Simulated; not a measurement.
# La2MgH6, r2SCAN: a self-consistent calculation at fixed positions

Program: an electronic-structure code (development build), plane waves with its own PAW datasets. The cell is a known structure type with other elements put in, then strained and with its atoms displaced. It was generated, and needn't be a real material.

## Input

Lengths are in Å, energies in eV and positions fractional. Keys for the starting density, mixing and convergence are left out.

```yaml
crystal:
  lattice:
    - [5.434946, -0.046489, -0.111951]
    - [-2.757734, 4.690022, 0.062949]
    - [-0.083367, 0.005997, 4.033105]
  atoms:
    - { symbol: La, position: [0.356522, 0.666373, 0.2713] }
    - { symbol: La, position: [0.679624, 0.356785, 0.754879] }
    - { symbol: Mg, position: [0.021197, 0.006719, 0.983069] }
    - { symbol: H, position: [0.780034, 0.161165, 0.235859] }
    - { symbol: H, position: [0.830414, 0.653391, 0.229283] }
    - { symbol: H, position: [0.34121, 0.15826, 0.190775] }
    - { symbol: H, position: [0.177821, 0.817581, 0.746881] }
    - { symbol: H, position: [0.643852, 0.821754, 0.733893] }
    - { symbol: H, position: [0.202899, 0.344076, 0.762119] }
kpoints:
  mp_grid: { grid: [4, 4, 5], shift: [0.5, 0.5, 0.0] }
magnetization:
  spin_polarized: false
scf:
  occupations: { method: fermi_dirac }
  lower_state_search: "off"
hamiltonian:
  pseudopotentials: { kind: paw }
  xc: r2scan
basis:
  ecutwfc: 500
```

## Result

- Free energy: -14554.7398 eV per cell, -1617.1933 eV per atom (its zero depends on the PAW datasets)
- Energy extrapolated to zero smearing: -14554.6602 eV per cell
- Valence electrons: 38
- k-points at the start of the run: 40
- Spin: not polarised

Electrons near each atom are the smooth valence density's integral over a sphere (radii in Å: La 1.40, Mg 1.40, H 0.66). The spheres may overlap, only waves up to 11 Å⁻¹ are summed, and the values aren't ionic charges.

| Atom | Electrons |
|---|---|
| La 1 | 8.27 |
| La 2 | 8.29 |
| Mg 3 | 9.34 |
| H 4 | 0.66 |
| H 5 | 0.68 |
| H 6 | 0.71 |
| H 7 | 0.67 |
| H 8 | 0.68 |
| H 9 | 0.69 |

Long-wave Fourier components of the smooth valence density, as its integral over the cell times exp(-iG·r), in electrons:

| h k l | d, Å | Re | Im |
|---|---|---|---|
| 1 -1 0 | 4.729 | 3.21 | -0.75 |
| 0 1 0 | 4.666 | 1.28 | 0.33 |
| 1 0 0 | 4.659 | 1.23 | -0.32 |
| 0 0 1 | 4.030 | 7.84 | 0.98 |
| 1 -1 -1 | 3.125 | 1.11 | -2.35 |
| 1 0 -1 | 3.101 | 12.7 | -2.11 |
| 0 1 1 | 3.054 | 12.7 | -1.15 |
| 0 1 -1 | 3.046 | 1.95 | -1.32 |
| 1 -1 1 | 3.013 | 13.2 | -0.89 |
| 1 0 1 | 2.998 | 2.23 | 0.86 |
| 1 -2 0 | 2.720 | 11.9 | -0.06 |
| 2 -1 0 | 2.715 | 11.7 | -3.15 |
| 1 1 0 | 2.680 | 11.5 | -2.12 |
| 2 -2 0 | 2.365 | 1.67 | -0.79 |

This state isn't known to be the ground state.
